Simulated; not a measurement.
# Sb4N4Co2, a composed functional: a self-consistent calculation at fixed positions

Program: an electronic-structure code (development build), plane waves with its own PAW datasets. The cell is a known structure type with other elements put in, at an estimated volume. It was generated, and needn't be a real material.

## Input

Lengths are in Å, energies in eV and positions fractional. Keys for the starting density, mixing and convergence are left out.

```yaml
crystal:
  lattice:
    - [5.170659, 3.184308, 0.0]
    - [5.170659, -3.184308, 0.0]
    - [0.0, 0.0, -5.669062]
  atoms:
    - { symbol: Sb, position: [0.314, 0.02, 0.624] }
    - { symbol: Sb, position: [0.686, 0.98, 0.124] }
    - { symbol: Sb, position: [0.98, 0.686, 0.624] }
    - { symbol: Sb, position: [0.02, 0.314, 0.124] }
    - { symbol: "N", position: [0.337, 0.051, 0.283] }
    - { symbol: "N", position: [0.663, 0.949, 0.783] }
    - { symbol: "N", position: [0.949, 0.663, 0.283] }
    - { symbol: "N", position: [0.051, 0.337, 0.783] }
    - { symbol: Co, position: [0.279, 0.721, 0.77] }
    - { symbol: Co, position: [0.721, 0.279, 0.27] }
kpoints:
  mp_grid: { grid: [4, 4, 3], shift: [0.0, 0.0, 0.0] }
magnetization:
  spin_polarized: false
scf:
  occupations: { method: gaussian, width: 0.0428 }
  lower_state_search: "off"
hamiltonian:
  pseudopotentials: { kind: paw }
  xc: { exchange: { b88: 0.79, rpbe: 0.21 }, correlation: lda }
basis:
  ecutwfc: 420
```

## Result

- Free energy: -38119.3326 eV per cell, -3811.9333 eV per atom (its zero depends on the PAW datasets)
- Energy extrapolated to zero smearing: -38119.3288 eV per cell
- Valence electrons: 114
- k-points at the start of the run: 14
- Spin: not polarised

Electrons near each atom are the smooth valence density's integral over a sphere (radii in Å: Sb 1.40, N 1.02, Co 1.39). The spheres may overlap, only waves up to 11 Å⁻¹ are summed, and the values aren't ionic charges.

| Atom | Electrons |
|---|---|
| Sb 1 | 13.75 |
| Sb 2 | 13.75 |
| Sb 3 | 13.75 |
| Sb 4 | 13.75 |
| N 5 | 4.99 |
| N 6 | 4.99 |
| N 7 | 4.99 |
| N 8 | 4.99 |
| Co 9 | 17.30 |
| Co 10 | 17.30 |

Long-wave Fourier components of the smooth valence density, as its integral over the cell times exp(-iG·r), in electrons:

| h k l | d, Å | Re | Im |
|---|---|---|---|
| 0 1 0 | 5.423 | 13.2 | 0.00 |
| 1 0 0 | 5.423 | 13.2 | 0.00 |
| 1 1 0 | 5.171 | -6.96 | 0.00 |
| 0 1 1 | 3.919 | -35.4 | -9.68 |
| 0 1 -1 | 3.919 | 35.4 | -9.68 |
| 1 0 1 | 3.919 | 35.4 | 9.68 |
| 1 0 -1 | 3.919 | -35.4 | 9.68 |
| 1 -1 0 | 3.184 | -38.4 | 0.00 |
| 1 2 0 | 3.031 | -33.3 | 0.00 |
| 2 1 0 | 3.031 | -33.3 | 0.00 |
| 0 0 2 | 2.834 | -36.5 | -22.7 |
| 1 -1 1 | 2.776 | 1.55 | 26.2 |
| 1 -1 -1 | 2.776 | -1.55 | 26.2 |
| 0 2 0 | 2.711 | -16.2 | 0.00 |

This state isn't known to be the ground state.
